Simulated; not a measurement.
# Ni2Si2, a composed functional: a self-consistent calculation at fixed positions

Program: an electronic-structure code (development build), plane waves with its own PAW datasets. The cell is a known structure type with other elements put in, then strained and with its atoms displaced. It was generated, and needn't be a real material.

## Input

Lengths are in Å, energies in eV and positions fractional. Keys for the starting density, mixing and convergence are left out.

```yaml
crystal:
  lattice:
    - [1.627275, 2.808242, -0.006689]
    - [-1.586313, 2.784593, 0.03188]
    - [-0.061514, 0.023197, 5.094935]
  atoms:
    - { symbol: Ni, position: [0.336779, 0.305346, 0.989588], spin: 2.0 }
    - { symbol: Ni, position: [0.672917, 0.654054, 0.508047], spin: -2.0 }
    - { symbol: Si, position: [0.3572, 0.330239, 0.379837] }
    - { symbol: Si, position: [0.66182, 0.68796, 0.889999] }
kpoints:
  mp_grid: { grid: [4, 4, 2], shift: [0, 0, 0] }
magnetization:
  spin_polarized: true
scf:
  occupations: { method: gaussian, width: 0.0265 }
hamiltonian:
  pseudopotentials: { kind: paw }
  xc:
    exchange: hjs_pbesol
    correlation: pbesol
    exx: { coeff: 0.281, omega: 0.296 }
basis:
  ecutwfc: 420
```

## Result

The hybrid ran on the mesh above. Its free energy and density were then corrected to a 6×6×4 mesh, by adding the change that a PBEsol run showed between the two meshes.

- Free energy: -12876.4972 eV per cell, -3219.1243 eV per atom (its zero depends on the PAW datasets)
- Valence electrons: 44
- k-points at the start of the run: 20
- Spin: collinear
- Total spin moment of the cell: about -0.1 μB

Electrons near each atom are the smooth valence density's integral over a sphere (radii in Å: Ni 1.38, Si 1.40). The spheres may overlap, only waves up to 11 Å⁻¹ are summed, and the values aren't ionic charges. The spin moments are the program's own, from other spheres that don't overlap.

| Atom | Electrons | Spin moment, μB |
|---|---|---|
| Ni 1 | 19.15 | -0.07 |
| Ni 2 | 19.05 | -0.11 |
| Si 3 | 5.17 | -0.02 |
| Si 4 | 5.79 | -0.01 |

Long-wave Fourier components of the smooth valence density, as its integral over the cell times exp(-iG·r), in electrons:

| h k l | d, Å | Re | Im |
|---|---|---|---|
| 0 0 1 | 5.094 | 0.10 | 1.75 |
| 1 0 0 | 2.804 | -14.0 | 0.45 |
| 1 1 0 | 2.796 | -15.3 | -1.32 |
| 0 1 0 | 2.768 | -12.6 | -1.50 |
| 0 0 2 | 2.547 | 25.1 | 1.56 |
| 1 0 -1 | 2.473 | -0.18 | -20.1 |
| 1 1 1 | 2.461 | -1.59 | 18.9 |
| 0 1 1 | 2.458 | 2.46 | -21.5 |
| 1 1 -1 | 2.442 | -2.58 | 20.5 |
| 1 0 1 | 2.439 | -1.01 | -21.3 |
| 0 1 -1 | 2.406 | 3.09 | -20.1 |
| 1 0 -2 | 1.901 | -11.9 | 0.52 |
| 0 1 2 | 1.898 | -6.99 | -1.00 |
| 1 1 2 | 1.892 | -12.7 | -1.40 |

This state isn't known to be the ground state.
